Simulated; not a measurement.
# TbO2, PBE: a self-consistent calculation at fixed positions

Program: an electronic-structure code (development build), plane waves with its own PAW datasets. The cell is a known structure type with other elements put in, at an estimated volume. It was generated, and needn't be a real material.

## Input

Lengths are in Å, energies in eV and positions fractional. Keys for the starting density, mixing and convergence are left out.

```yaml
crystal:
  lattice:
    - [0.0, 2.59133337, 2.59133337]
    - [2.59133337, 0.0, 2.59133337]
    - [2.59133337, 2.59133337, 0.0]
  atoms:
    - { symbol: Tb, position: [0.0, 0.0, 0.0], spin: 7.0 }
    - { symbol: O, position: [0.25, 0.25, 0.25] }
    - { symbol: O, position: [0.75, 0.75, 0.75] }
kpoints:
  mp_grid: { grid: [6, 6, 6], shift: [0.0, 0.0, 0.0] }
magnetization:
  spin_polarized: true
scf:
  occupations: { method: fermi_dirac, width: 0.0496 }
hamiltonian:
  pseudopotentials: { kind: paw }
  xc: pbe
basis:
  ecutwfc: 420
```

## Result

- Free energy: -11082.6177 eV per cell, -3694.2059 eV per atom (its zero depends on the PAW datasets)
- Energy extrapolated to zero smearing: -11082.6168 eV per cell
- Valence electrons: 31
- k-points at the start of the run: 16
- Spin: collinear
- Total spin moment of the cell: about 7.0 μB

Electrons near each atom are the smooth valence density's integral over a sphere (radii in Å: Tb 1.40, O 0.95). The spheres may overlap, only waves up to 11 Å⁻¹ are summed, and the values aren't ionic charges. The spin moments are the program's own, from other spheres that don't overlap.

| Atom | Electrons | Spin moment, μB |
|---|---|---|
| Tb 1 | 17.02 | 6.26 |
| O 2 | 5.74 | 0.31 |
| O 3 | 5.74 | 0.31 |

Long-wave Fourier components of the smooth valence density, as its integral over the cell times exp(-iG·r), in electrons:

| h k l | d, Å | Re | Im |
|---|---|---|---|
| 0 0 1 | 2.992 | 11.4 | 0.00 |
| 0 1 0 | 2.992 | 11.4 | 0.00 |
| 1 0 0 | 2.992 | 11.4 | 0.00 |
| 1 1 1 | 2.992 | 11.4 | 0.00 |
| 0 1 1 | 2.591 | 1.92 | 0.00 |
| 1 0 1 | 2.591 | 1.92 | 0.00 |
| 1 1 0 | 2.591 | 1.92 | 0.00 |
| 0 1 -1 | 1.832 | 11.9 | 0.00 |
| 1 0 -1 | 1.832 | 11.9 | 0.00 |
| 1 1 2 | 1.832 | 11.9 | 0.00 |
| 1 2 1 | 1.832 | 11.9 | 0.00 |
| 1 -1 0 | 1.832 | 11.9 | 0.00 |
| 2 1 1 | 1.832 | 11.9 | 0.00 |
| 0 1 2 | 1.563 | 4.91 | 0.00 |

This state isn't known to be the ground state. An open f shell has many self-consistent states, and a run often ends in a higher one.
